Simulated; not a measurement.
# Au2ErSi2, PBE +U: a self-consistent calculation at fixed positions

Program: an electronic-structure code (development build), plane waves with its own PAW datasets. The cell is strained, with displaced atoms. It was generated, and needn't be a real material.

## Input

Lengths are in Å, energies in eV and positions fractional. Keys for the starting density, mixing and convergence are left out.

```yaml
crystal:
  lattice:
    - [-0.297038, 4.45075, 0.015753]
    - [4.224634, -0.297038, 0.027751]
    - [1.930548, 2.057981, -5.077758]
  atoms:
    - { symbol: Au, position: [0.746345, 0.262579, 0.499042], spin: 0.0 }
    - { symbol: Au, position: [0.315527, 0.771657, 0.489694], spin: 0.0 }
    - { symbol: Er, position: [0.020453, 0.994259, 0.009353], spin: 3.0 }
    - { symbol: Si, position: [0.381007, 0.378326, 0.226077], spin: 0.0 }
    - { symbol: Si, position: [0.593936, 0.606314, 0.75868], spin: 0.0 }
kpoints:
  mp_grid: { grid: [5, 5, 4], shift: [0.5, 0.0, 0.5] }
magnetization:
  spin_polarized: true
scf:
  occupations: { method: fermi_dirac, width: 0.0702 }
hamiltonian:
  pseudopotentials: { kind: paw }
  xc: pbe
  hubbard: { projectors: atomic, sites: [{ species: Er, l: f, u_eff: 4.37 }] }
basis:
  ecutwfc: 420
```

## Result

- Free energy: -39658.8819 eV per cell, -7931.7764 eV per atom (its zero depends on the PAW datasets)
- Energy extrapolated to zero smearing: -39658.8512 eV per cell
- Valence electrons: 68
- k-points at the start of the run: 50
- Spin: collinear
- Total spin moment of the cell: about 2.6 μB

Electrons near each atom are the smooth valence density's integral over a sphere (radii in Å: Au 1.40, Er 1.40, Si 1.40). The spheres may overlap, only waves up to 11 Å⁻¹ are summed, and the values aren't ionic charges. The spin moments are the program's own, from other spheres that don't overlap.

| Atom | Electrons | Spin moment, μB |
|---|---|---|
| Au 1 | 18.07 | 0.00 |
| Au 2 | 18.12 | 0.00 |
| Er 3 | 19.84 | 2.59 |
| Si 4 | 3.54 | 0.00 |
| Si 5 | 3.71 | 0.00 |

Eigenvalues of the Hubbard occupation matrices (spin up; spin down):

- Er 3 4f: 1.00 1.00 1.00 1.00 1.00 1.00 1.00; 0.00 0.01 0.43 1.00 1.00 1.00 1.00

Long-wave Fourier components of the smooth valence density, as its integral over the cell times exp(-iG·r), in electrons:

| h k l | d, Å | Re | Im |
|---|---|---|---|
| 0 0 1 | 5.099 | -12.7 | -2.18 |
| 1 0 0 | 4.067 | 7.59 | -1.24 |
| 1 0 1 | 4.042 | 19.2 | -4.39 |
| 0 1 0 | 3.899 | 14.6 | 0.37 |
| 0 1 1 | 3.861 | 13.9 | -0.65 |
| 1 -1 0 | 3.274 | -6.83 | -0.27 |
| 1 1 1 | 2.854 | -5.61 | 4.05 |
| 1 -1 1 | 2.760 | 34.8 | -4.13 |
| 1 -1 -1 | 2.749 | 34.7 | -4.00 |
| 1 0 -1 | 2.706 | 19.2 | -2.09 |
| 1 0 2 | 2.683 | 10.5 | -2.70 |
| 0 1 -1 | 2.659 | 12.7 | 1.44 |
| 0 1 2 | 2.623 | 13.2 | -0.94 |
| 0 0 2 | 2.550 | 31.3 | -0.25 |

This state isn't known to be the ground state. An open f shell has many self-consistent states, and a run often ends in a higher one.
